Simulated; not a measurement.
# TiS3Sr, HSE06: a self-consistent calculation at fixed positions

Program: an electronic-structure code (development build), plane waves with its own PAW datasets. The cell is a known structure type with other elements put in, at an estimated volume. It was generated, and needn't be a real material.

## Input

Lengths are in Å, energies in eV and positions fractional. Keys for the starting density, mixing and convergence are left out.

```yaml
crystal:
  lattice:
    - [4.45155142, 0.0, 0.0]
    - [0.0, 4.45155142, 0.0]
    - [0.0, 0.0, 4.45155142]
  atoms:
    - { symbol: Ti, position: [0.5, 0.5, 0.5], spin: 1.0 }
    - { symbol: S, position: [0.5, 0.5, 0.0] }
    - { symbol: S, position: [0.0, 0.5, 0.5] }
    - { symbol: S, position: [0.5, 0.0, 0.5] }
    - { symbol: Sr, position: [0.0, 0.0, 0.0] }
kpoints:
  mp_grid: { grid: [4, 4, 4], shift: [0, 0, 0] }
magnetization:
  spin_polarized: true
scf:
  occupations: { method: fermi_dirac }
hamiltonian:
  pseudopotentials: { kind: paw }
  xc: hse06
basis:
  ecutwfc: 420
```

## Result

- Free energy: -8760.4030 eV per cell, -1752.0806 eV per atom (its zero depends on the PAW datasets)
- Energy extrapolated to zero smearing: -8760.3798 eV per cell
- Valence electrons: 40
- k-points at the start of the run: 10
- Spin: collinear, with every site's spin moment under 0.01 μB

Electrons near each atom are the smooth valence density's integral over a sphere (radii in Å: Ti 1.40, S 1.32, Sr 1.40). The spheres may overlap, only waves up to 11 Å⁻¹ are summed, and the values aren't ionic charges.

| Atom | Electrons |
|---|---|
| Ti 1 | 11.92 |
| S 2 | 5.66 |
| S 3 | 5.66 |
| S 4 | 5.66 |
| Sr 5 | 8.01 |

Long-wave Fourier components of the smooth valence density, as its integral over the cell times exp(-iG·r), in electrons:

| h k l | d, Å | Re | Im |
|---|---|---|---|
| 0 0 1 | 4.452 | -6.82 | 0.00 |
| 0 1 0 | 4.452 | -6.82 | 0.00 |
| 1 0 0 | 4.452 | -6.82 | 0.00 |
| 0 1 1 | 3.148 | 9.43 | 0.00 |
| 0 1 -1 | 3.148 | 9.43 | 0.00 |
| 1 0 1 | 3.148 | 9.43 | 0.00 |
| 1 0 -1 | 3.148 | 9.43 | 0.00 |
| 1 1 0 | 3.148 | 9.43 | 0.00 |
| 1 -1 0 | 3.148 | 9.43 | 0.00 |
| 1 1 1 | 2.570 | 3.33 | 0.00 |
| 1 1 -1 | 2.570 | 3.33 | 0.00 |
| 1 -1 1 | 2.570 | 3.33 | 0.00 |
| 1 -1 -1 | 2.570 | 3.33 | 0.00 |
| 0 0 2 | 2.226 | 12.1 | 0.00 |

This state isn't known to be the ground state. A hybrid can settle in a wrong state on a partly filled d or f shell, so these values are doubtful.
